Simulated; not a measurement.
# S2Sr2Cs2, a composed functional: a self-consistent calculation at fixed positions

Program: an electronic-structure code (development build), plane waves with its own PAW datasets. The cell is a known structure type with other elements put in, then strained and with its atoms displaced. It was generated, and needn't be a real material.

## Input

Lengths are in Å, energies in eV and positions fractional. Keys for the starting density, mixing and convergence are left out.

```yaml
crystal:
  lattice:
    - [4.973775, -0.142744, -0.140326]
    - [-0.142744, 4.982606, -0.171812]
    - [-0.228667, -0.279974, 8.39965]
  atoms:
    - { symbol: S, position: [0.236179, 0.258511, 0.23226] }
    - { symbol: S, position: [0.788493, 0.754163, 0.778143] }
    - { symbol: Sr, position: [0.698784, 0.281546, 0.003483] }
    - { symbol: Sr, position: [0.224597, 0.734718, 0.983491] }
    - { symbol: Cs, position: [0.23699, 0.218579, 0.654369] }
    - { symbol: Cs, position: [0.70961, 0.773862, 0.340615] }
kpoints:
  mp_grid: { grid: [4, 4, 2], shift: [0.0, 0.5, 0.5] }
magnetization:
  spin_polarized: false
scf:
  occupations: { method: fermi_dirac, width: 0.0112 }
  lower_state_search: "off"
hamiltonian:
  pseudopotentials: { kind: paw }
  xc:
    exchange: { pbe: { weight: 1.0, kappa: 1.21, mu: 0.1684 } }
    correlation: { pbe: { weight: 1.0, beta: 0.0828 } }
basis:
  ecutwfc: 420
```

## Result

- Free energy: -20047.6969 eV per cell, -3341.2828 eV per atom (its zero depends on the PAW datasets)
- Energy extrapolated to zero smearing: -20047.6952 eV per cell
- Valence electrons: 50
- k-points at the start of the run: 16
- Spin: not polarised

Electrons near each atom are the smooth valence density's integral over a sphere (radii in Å: S 1.32, Sr 1.40, Cs 1.40). The spheres may overlap, only waves up to 11 Å⁻¹ are summed, and the values aren't ionic charges.

| Atom | Electrons |
|---|---|
| S 1 | 5.23 |
| S 2 | 5.28 |
| Sr 3 | 8.11 |
| Sr 4 | 8.15 |
| Cs 5 | 6.72 |
| Cs 6 | 6.71 |

Long-wave Fourier components of the smooth valence density, as its integral over the cell times exp(-iG·r), in electrons:

| h k l | d, Å | Re | Im |
|---|---|---|---|
| 0 0 1 | 8.374 | 10.8 | 0.51 |
| 0 1 0 | 4.967 | -0.21 | 0.19 |
| 1 0 0 | 4.961 | -0.53 | -0.62 |
| 0 1 -1 | 4.410 | -2.05 | -0.07 |
| 1 0 -1 | 4.382 | -1.23 | -2.01 |
| 0 0 2 | 4.187 | 0.96 | 1.45 |
| 1 0 1 | 4.163 | 0.46 | 2.38 |
| 0 1 1 | 4.147 | -3.65 | 0.91 |
| 1 -1 0 | 3.621 | 4.51 | -2.32 |
| 1 1 0 | 3.409 | -3.69 | 1.34 |
| 1 -1 1 | 3.334 | -9.96 | -3.91 |
| 0 1 -2 | 3.318 | 7.58 | -0.03 |
| 1 -1 -1 | 3.313 | -15.1 | -3.18 |
| 1 0 -2 | 3.296 | 5.28 | 0.56 |

This state isn't known to be the ground state.
